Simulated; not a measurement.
# LaN2, PBE: a self-consistent calculation at fixed positions

Program: an electronic-structure code (development build), plane waves with its own PAW datasets. The cell is a known structure type with other elements put in, then strained and with its atoms displaced. It was generated, and needn't be a real material.

## Input

Lengths are in Å, energies in eV and positions fractional. Keys for the starting density, mixing and convergence are left out.

```yaml
crystal:
  lattice:
    - [-0.005492, 3.504472, 0.041872]
    - [3.632706, -0.005492, 0.010436]
    - [1.80398, 1.710862, -3.258148]
  atoms:
    - { symbol: La, position: [0.010768, 0.997705, 0.008245] }
    - { symbol: "N", position: [0.407058, 0.41489, 0.193774] }
    - { symbol: "N", position: [0.606269, 0.559019, 0.771221] }
kpoints:
  mp_grid: { grid: [6, 6, 6], shift: [0.0, 0.0, 0.0] }
magnetization:
  spin_polarized: false
scf:
  occupations: { method: cold, width: 0.0102 }
  lower_state_search: "off"
hamiltonian:
  pseudopotentials: { kind: paw }
  xc: pbe
basis:
  ecutwfc: 420
```

## Result

- Free energy: -7020.1426 eV per cell, -2340.0475 eV per atom (its zero depends on the PAW datasets)
- Energy extrapolated to zero smearing: -7020.1426 eV per cell
- Valence electrons: 21
- k-points at the start of the run: 112
- Spin: not polarised

Electrons near each atom are the smooth valence density's integral over a sphere (radii in Å: La 1.40, N 1.02). The spheres may overlap, only waves up to 11 Å⁻¹ are summed, and the values aren't ionic charges.

| Atom | Electrons |
|---|---|
| La 1 | 8.36 |
| N 2 | 5.08 |
| N 3 | 5.08 |

Long-wave Fourier components of the smooth valence density, as its integral over the cell times exp(-iG·r), in electrons:

| h k l | d, Å | Re | Im |
|---|---|---|---|
| 0 0 1 | 3.284 | 6.13 | -0.08 |
| 0 1 0 | 3.187 | -1.81 | -0.46 |
| 0 1 1 | 3.171 | 0.10 | -1.02 |
| 1 0 0 | 3.122 | -1.27 | -0.07 |
| 1 0 1 | 3.061 | -1.00 | -0.86 |
| 1 -1 0 | 2.526 | 8.43 | -0.93 |
| 1 1 1 | 2.518 | 8.26 | 0.53 |
| 1 1 0 | 2.019 | 3.43 | 0.00 |
| 1 -1 -1 | 2.015 | 1.63 | -0.08 |
| 1 -1 1 | 1.990 | 3.02 | -0.21 |
| 1 1 2 | 1.978 | 1.20 | -0.26 |
| 0 1 -1 | 1.880 | 1.97 | 0.03 |
| 1 0 -1 | 1.877 | 2.60 | -0.26 |
| 0 1 2 | 1.870 | 3.36 | 0.64 |

This state isn't known to be the ground state.
